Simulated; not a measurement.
# Ni2Ta, r2SCAN: a self-consistent calculation at fixed positions

Program: an electronic-structure code (development build), plane waves with its own PAW datasets. The cell is strained, with displaced atoms. It was generated, and needn't be a real material.

## Input

Lengths are in Å, energies in eV and positions fractional. Keys for the starting density, mixing and convergence are left out.

```yaml
crystal:
  lattice:
    - [-0.045423, 3.226148, 0.10292]
    - [3.179723, -0.045423, 0.017529]
    - [1.5451, 1.460899, -3.907346]
  atoms:
    - { symbol: Ni, position: [0.310935, 0.319925, 0.323252] }
    - { symbol: Ni, position: [0.676124, 0.702905, 0.609465] }
    - { symbol: Ta, position: [0.994024, 0.983833, 0.951868] }
kpoints:
  mp_grid: { grid: [6, 6, 5], shift: [0.0, 0.0, 0.5] }
magnetization:
  spin_polarized: false
scf:
  occupations: { method: gaussian, width: 0.0125 }
  lower_state_search: "off"
hamiltonian:
  pseudopotentials: { kind: paw }
  xc: r2scan
basis:
  ecutwfc: 500
```

## Result

- Free energy: -21635.5378 eV per cell, -7211.8459 eV per atom (its zero depends on the PAW datasets)
- Energy extrapolated to zero smearing: -21635.5377 eV per cell
- Valence electrons: 49
- k-points at the start of the run: 92
- Spin: not polarised

Electrons near each atom are the smooth valence density's integral over a sphere (radii in Å: Ni 1.38, Ta 1.40). The spheres may overlap, only waves up to 11 Å⁻¹ are summed, and the values aren't ionic charges.

| Atom | Electrons |
|---|---|
| Ni 1 | 17.95 |
| Ni 2 | 18.01 |
| Ta 3 | 11.22 |

Long-wave Fourier components of the smooth valence density, as the integral over the cell of the density times exp(-iG·r), in electrons:

| h k l | d, Å | Re | Im |
|---|---|---|---|
| 0 0 1 | 3.961 | -10.4 | -1.42 |
| 1 0 0 | 3.053 | -4.66 | -0.21 |
| 0 1 0 | 2.963 | -3.35 | 1.35 |
| 0 1 1 | 2.937 | -7.76 | 0.61 |
| 1 0 1 | 2.918 | -6.04 | -0.97 |
| 1 -1 0 | 2.296 | 27.5 | 2.33 |
| 1 1 1 | 2.230 | 26.1 | 5.85 |
| 1 0 -1 | 2.110 | 24.5 | -4.57 |
| 0 1 -1 | 2.044 | 23.0 | -6.37 |
| 1 -1 -1 | 2.019 | -8.80 | -0.07 |
| 0 1 2 | 2.019 | 22.2 | 9.39 |
| 1 1 0 | 1.989 | -11.2 | 0.93 |
| 0 0 2 | 1.981 | -1.61 | -0.05 |
| 1 0 2 | 1.980 | 20.8 | 11.1 |

This state isn't known to be the ground state. Spin polarisation was switched off, and a magnetic state may lie much lower.
